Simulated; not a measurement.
# PtK2Cl6, PBEsol: a self-consistent calculation at fixed positions

Program: an electronic-structure code (development build), plane waves with its own PAW datasets. The cell is a known structure type with other elements put in, then strained and with its atoms displaced. It was generated, and needn't be a real material.

## Input

Lengths are in Å, energies in eV and positions fractional. Keys for the starting density, mixing and convergence are left out.

```yaml
crystal:
  lattice:
    - [-0.056375, 4.9661, 5.105448]
    - [5.017346, -0.010142, 5.059216]
    - [5.033786, 4.936307, -0.026582]
  atoms:
    - { symbol: Pt, position: [0.994277, 0.993644, 0.988908] }
    - { symbol: K, position: [0.246535, 0.254762, 0.249375] }
    - { symbol: K, position: [0.768718, 0.756265, 0.740978] }
    - { symbol: Cl, position: [0.75608, 0.225879, 0.276163] }
    - { symbol: Cl, position: [0.246277, 0.726355, 0.254471] }
    - { symbol: Cl, position: [0.231287, 0.793291, 0.746605] }
    - { symbol: Cl, position: [0.79942, 0.248558, 0.765232] }
    - { symbol: Cl, position: [0.228092, 0.218537, 0.78892] }
    - { symbol: Cl, position: [0.678633, 0.791481, 0.258625] }
kpoints:
  mp_grid: { grid: [3, 3, 3], shift: [0.0, 0.0, 0.0] }
magnetization:
  spin_polarized: false
scf:
  occupations: { method: gaussian, width: 0.0167 }
  lower_state_search: "off"
hamiltonian:
  pseudopotentials: { kind: paw }
  xc: pbesol
basis:
  ecutwfc: 420
```

## Result

- Free energy: -21790.0926 eV per cell, -2421.1214 eV per atom (its zero depends on the PAW datasets)
- Energy extrapolated to zero smearing: -21790.0926 eV per cell
- Valence electrons: 78
- k-points at the start of the run: 14
- Spin: not polarised

Electrons near each atom are the smooth valence density's integral over a sphere (radii in Å: Pt 1.40, K 1.40, Cl 1.28). The spheres may overlap, only waves up to 11 Å⁻¹ are summed, and the values aren't ionic charges.

| Atom | Electrons |
|---|---|
| Pt 1 | 17.08 |
| K 2 | 7.78 |
| K 3 | 7.78 |
| Cl 4 | 6.10 |
| Cl 5 | 6.13 |
| Cl 6 | 6.24 |
| Cl 7 | 6.41 |
| Cl 8 | 6.16 |
| Cl 9 | 6.08 |

Long-wave Fourier components of the smooth valence density, as the integral over the cell of the density times exp(-iG·r), in electrons:

| h k l | d, Å | Re | Im |
|---|---|---|---|
| 1 0 0 | 5.864 | 17.5 | -0.22 |
| 0 0 1 | 5.817 | 15.3 | 0.72 |
| 0 1 0 | 5.793 | 19.7 | 0.35 |
| 1 1 1 | 5.777 | 17.8 | 1.69 |
| 1 1 0 | 5.095 | 11.8 | -1.50 |
| 0 1 1 | 5.053 | 11.5 | 1.35 |
| 1 0 1 | 4.956 | 11.3 | 5.16 |
| 1 0 -1 | 3.614 | 15.8 | -6.77 |
| 1 2 1 | 3.562 | 14.9 | 1.50 |
| 2 1 1 | 3.559 | 16.6 | -0.68 |
| 1 -1 0 | 3.553 | 14.6 | 3.38 |
| 0 1 -1 | 3.546 | 15.2 | -3.17 |
| 1 1 2 | 3.524 | 15.2 | 4.98 |
| 2 1 0 | 3.080 | 12.3 | 1.07 |

This state isn't known to be the ground state.
